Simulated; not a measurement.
# S5Lu5In7, PBE: a self-consistent calculation at fixed positions

Program: an electronic-structure code (development build), plane waves with its own PAW datasets. The cell is a stack of two films. It was generated, and needn't be a real material.

## Input

Lengths are in Å, energies in eV and positions fractional. Keys for the starting density, mixing and convergence are left out.

```yaml
crystal:
  lattice:
    - [3.574754, -0.001687, 0.001299]
    - [1.725101, 3.058951, 0.001312]
    - [0.012538, 0.007721, 34.518837]
  atoms:
    - { symbol: S, position: [0.304687, 0.963761, 0.077726] }
    - { symbol: S, position: [0.738343, 0.151944, 0.177386] }
    - { symbol: S, position: [0.135076, 0.50442, 0.286505] }
    - { symbol: S, position: [0.342005, 0.949415, 0.380586] }
    - { symbol: S, position: [0.677651, 0.168817, 0.474726] }
    - { symbol: Lu, position: [0.670113, 0.275965, 0.028223] }
    - { symbol: Lu, position: [0.089193, 0.627676, 0.125234] }
    - { symbol: Lu, position: [0.363343, 0.876816, 0.223758] }
    - { symbol: Lu, position: [0.73124, 0.208403, 0.325965] }
    - { symbol: Lu, position: [0.024668, 0.517435, 0.430224] }
    - { symbol: In, position: [0.835767, 0.678198, 0.557819] }
    - { symbol: In, position: [0.07803, 0.035683, 0.62408] }
    - { symbol: In, position: [0.51474, 0.345997, 0.689582] }
    - { symbol: In, position: [0.9448, 0.652506, 0.755203] }
    - { symbol: In, position: [0.212189, 0.8674, 0.82799] }
    - { symbol: In, position: [0.71288, 0.258492, 0.893128] }
    - { symbol: In, position: [0.105747, 0.483298, 0.966762] }
kpoints:
  mp_grid: { grid: [6, 6, 1], shift: [0.5, 0.0, 0.0] }
magnetization:
  spin_polarized: false
scf:
  occupations: { method: fermi_dirac }
  lower_state_search: "off"
hamiltonian:
  pseudopotentials: { kind: paw }
  xc: pbe
basis:
  ecutwfc: 420
```

## Result

- Free energy: -117371.1314 eV per cell, -6904.1842 eV per atom (its zero depends on the PAW datasets)
- Energy extrapolated to zero smearing: -117371.0130 eV per cell
- Valence electrons: 246
- k-points at the start of the run: 18
- Spin: not polarised

Electrons near each atom are the smooth valence density's integral over a sphere (radii in Å: S 1.32, Lu 1.40, In 1.40). The spheres may overlap, only waves up to 11 Å⁻¹ are summed, and the values aren't ionic charges.

| Atom | Electrons |
|---|---|
| S 1 | 5.67 |
| S 2 | 5.65 |
| S 3 | 5.68 |
| S 4 | 5.57 |
| S 5 | 5.44 |
| Lu 6 | 23.06 |
| Lu 7 | 23.20 |
| Lu 8 | 23.03 |
| Lu 9 | 23.24 |
| Lu 10 | 23.14 |
| In 11 | 11.35 |
| In 12 | 11.47 |
| In 13 | 11.46 |
| In 14 | 11.42 |
| In 15 | 11.44 |
| In 16 | 11.42 |
| In 17 | 11.52 |

Long-wave Fourier components of the smooth valence density, as its integral over the cell times exp(-iG·r), in electrons:

| h k l | d, Å | Re | Im |
|---|---|---|---|
| 0 0 1 | 34.519 | 11.7 | -37.5 |
| 0 0 2 | 17.259 | -3.16 | -2.32 |
| 0 0 3 | 11.506 | 12.5 | -15.6 |
| 0 0 4 | 8.630 | -5.50 | 1.41 |
| 0 0 5 | 6.904 | 12.7 | -12.2 |
| 0 0 6 | 5.753 | -1.54 | 2.19 |
| 0 0 7 | 4.931 | 23.6 | -15.6 |
| 0 0 8 | 4.315 | -10.7 | 10.1 |
| 0 0 9 | 3.835 | 57.4 | -2.52 |
| 0 0 10 | 3.452 | -11.5 | -70.0 |
| 0 0 11 | 3.138 | -40.4 | -6.66 |
| 1 0 0 | 3.115 | 24.8 | 7.20 |
| 1 0 1 | 3.102 | -18.2 | -1.87 |
| 1 0 -1 | 3.102 | -8.64 | -11.6 |

This state isn't known to be the ground state.
